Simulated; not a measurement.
# Se6NaTl2Rh, r2SCAN: a self-consistent calculation at fixed positions

Program: an electronic-structure code (development build), plane waves with its own PAW datasets. The cell is a known structure type with other elements put in, at an estimated volume. It was generated, and needn't be a real material.

## Input

Lengths are in Å, energies in eV and positions fractional. Keys for the starting density, mixing and convergence are left out.

```yaml
crystal:
  lattice:
    - [0.0, 4.970584, 4.970584]
    - [4.970584, 0.0, 4.970584]
    - [4.970584, 4.970584, 0.0]
  atoms:
    - { symbol: Se, position: [0.767, 0.233, 0.233] }
    - { symbol: Se, position: [0.233, 0.767, 0.233] }
    - { symbol: Se, position: [0.233, 0.767, 0.767] }
    - { symbol: Se, position: [0.767, 0.233, 0.767] }
    - { symbol: Se, position: [0.233, 0.233, 0.767] }
    - { symbol: Se, position: [0.767, 0.767, 0.233] }
    - { symbol: Na, position: [0.5, 0.5, 0.5] }
    - { symbol: Tl, position: [0.25, 0.25, 0.25] }
    - { symbol: Tl, position: [0.75, 0.75, 0.75] }
    - { symbol: Rh, position: [0.0, 0.0, 0.0] }
kpoints:
  mp_grid: { grid: [3, 3, 3], shift: [0.0, 0.0, 0.0] }
magnetization:
  spin_polarized: false
scf:
  occupations: { method: fermi_dirac }
  lower_state_search: "off"
hamiltonian:
  pseudopotentials: { kind: paw }
  xc: r2scan
basis:
  ecutwfc: 500
```

## Result

- Free energy: -63689.2900 eV per cell, -6368.9290 eV per atom (its zero depends on the PAW datasets)
- Energy extrapolated to zero smearing: -63689.0140 eV per cell
- Valence electrons: 148
- k-points at the start of the run: 4
- Spin: not polarised

Electrons near each atom are the smooth valence density's integral over a sphere (radii in Å: Se 1.40, Na 1.40, Tl 1.40, Rh 1.40). The spheres may overlap, only waves up to 11 Å⁻¹ are summed, and the values aren't ionic charges.

| Atom | Electrons |
|---|---|
| Se 1 | 15.02 |
| Se 2 | 15.02 |
| Se 3 | 15.02 |
| Se 4 | 15.02 |
| Se 5 | 15.02 |
| Se 6 | 15.02 |
| Na 7 | 8.55 |
| Tl 8 | 11.11 |
| Tl 9 | 11.11 |
| Rh 10 | 16.95 |

Long-wave Fourier components of the smooth valence density, as its integral over the cell times exp(-iG·r), in electrons:

| h k l | d, Å | Re | Im |
|---|---|---|---|
| 0 1 0 | 5.739 | 15.8 | 0.00 |
| 1 0 0 | 5.739 | 15.8 | 0.00 |
| 1 1 1 | 5.739 | 15.8 | 0.00 |
| 0 0 1 | 5.739 | 15.8 | 0.00 |
| 0 1 1 | 4.971 | 29.8 | 0.00 |
| 1 0 1 | 4.971 | 29.8 | 0.00 |
| 1 1 0 | 4.971 | 29.8 | 0.00 |
| 1 1 2 | 3.515 | 12.2 | 0.00 |
| 1 2 1 | 3.515 | 12.2 | 0.00 |
| 1 -1 0 | 3.515 | 12.2 | 0.00 |
| 2 1 1 | 3.515 | 12.2 | 0.00 |
| 0 1 -1 | 3.515 | 12.2 | 0.00 |
| 1 0 -1 | 3.515 | 12.2 | 0.00 |
| 0 1 2 | 2.997 | 1.87 | 0.00 |

This state isn't known to be the ground state.
